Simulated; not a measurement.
# LaIn3, RPBE with spin-orbit coupling: a self-consistent calculation at fixed positions

Program: an electronic-structure code (development build), plane waves with its own PAW datasets. The cell is a known structure type with other elements put in, at an estimated volume. It was generated, and needn't be a real material.

## Input

Lengths are in Å, energies in eV and positions fractional. Keys for the starting density, mixing and convergence are left out.

```yaml
crystal:
  lattice:
    - [4.819738, 0.0, 0.0]
    - [0.0, 4.819738, 0.0]
    - [0.0, 0.0, 4.819738]
  atoms:
    - { symbol: La, position: [0.0, 0.0, 0.0] }
    - { symbol: In, position: [0.0, 0.5, 0.5] }
    - { symbol: In, position: [0.5, 0.0, 0.5] }
    - { symbol: In, position: [0.5, 0.5, 0.0] }
kpoints:
  mp_grid: { grid: [4, 4, 4], shift: [0.0, 0.0, 0.0] }
magnetization:
  noncollinear: true
  spin_orbit: true
scf:
  occupations: { method: fermi_dirac }
hamiltonian:
  pseudopotentials: { kind: paw_fr }
  xc: rpbe
basis:
  ecutwfc: 420
```

## Result

- Free energy: -23091.5531 eV per cell, -5772.8883 eV per atom (its zero depends on the PAW datasets)
- Energy extrapolated to zero smearing: -23091.5161 eV per cell
- Valence electrons: 50
- k-points at the start of the run: 10
- Spin: spinor wavefunctions, with every site's spin moment under 0.01 μB

Electrons near each atom are the smooth valence density's integral over a sphere (radii in Å: La 1.40, In 1.40). The spheres may overlap, only waves up to 11 Å⁻¹ are summed, and the values aren't ionic charges.

| Atom | Electrons |
|---|---|
| La 1 | 8.23 |
| In 2 | 11.41 |
| In 3 | 11.41 |
| In 4 | 11.41 |

Long-wave Fourier components of the smooth valence density, as its integral over the cell times exp(-iG·r), in electrons:

| h k l | d, Å | Re | Im |
|---|---|---|---|
| 0 0 1 | 4.820 | -3.12 | 0.00 |
| 0 1 0 | 4.820 | -3.12 | 0.00 |
| 1 0 0 | 4.820 | -3.12 | 0.00 |
| 0 1 1 | 3.408 | -3.60 | 0.00 |
| 0 1 -1 | 3.408 | -3.60 | 0.00 |
| 1 0 1 | 3.408 | -3.60 | 0.00 |
| 1 0 -1 | 3.408 | -3.60 | 0.00 |
| 1 1 0 | 3.408 | -3.60 | 0.00 |
| 1 -1 0 | 3.408 | -3.60 | 0.00 |
| 1 1 1 | 2.783 | 24.5 | 0.00 |
| 1 1 -1 | 2.783 | 24.5 | 0.00 |
| 1 -1 1 | 2.783 | 24.5 | 0.00 |
| 1 -1 -1 | 2.783 | 24.5 | 0.00 |
| 0 0 2 | 2.410 | 20.6 | 0.00 |

This state isn't known to be the ground state.
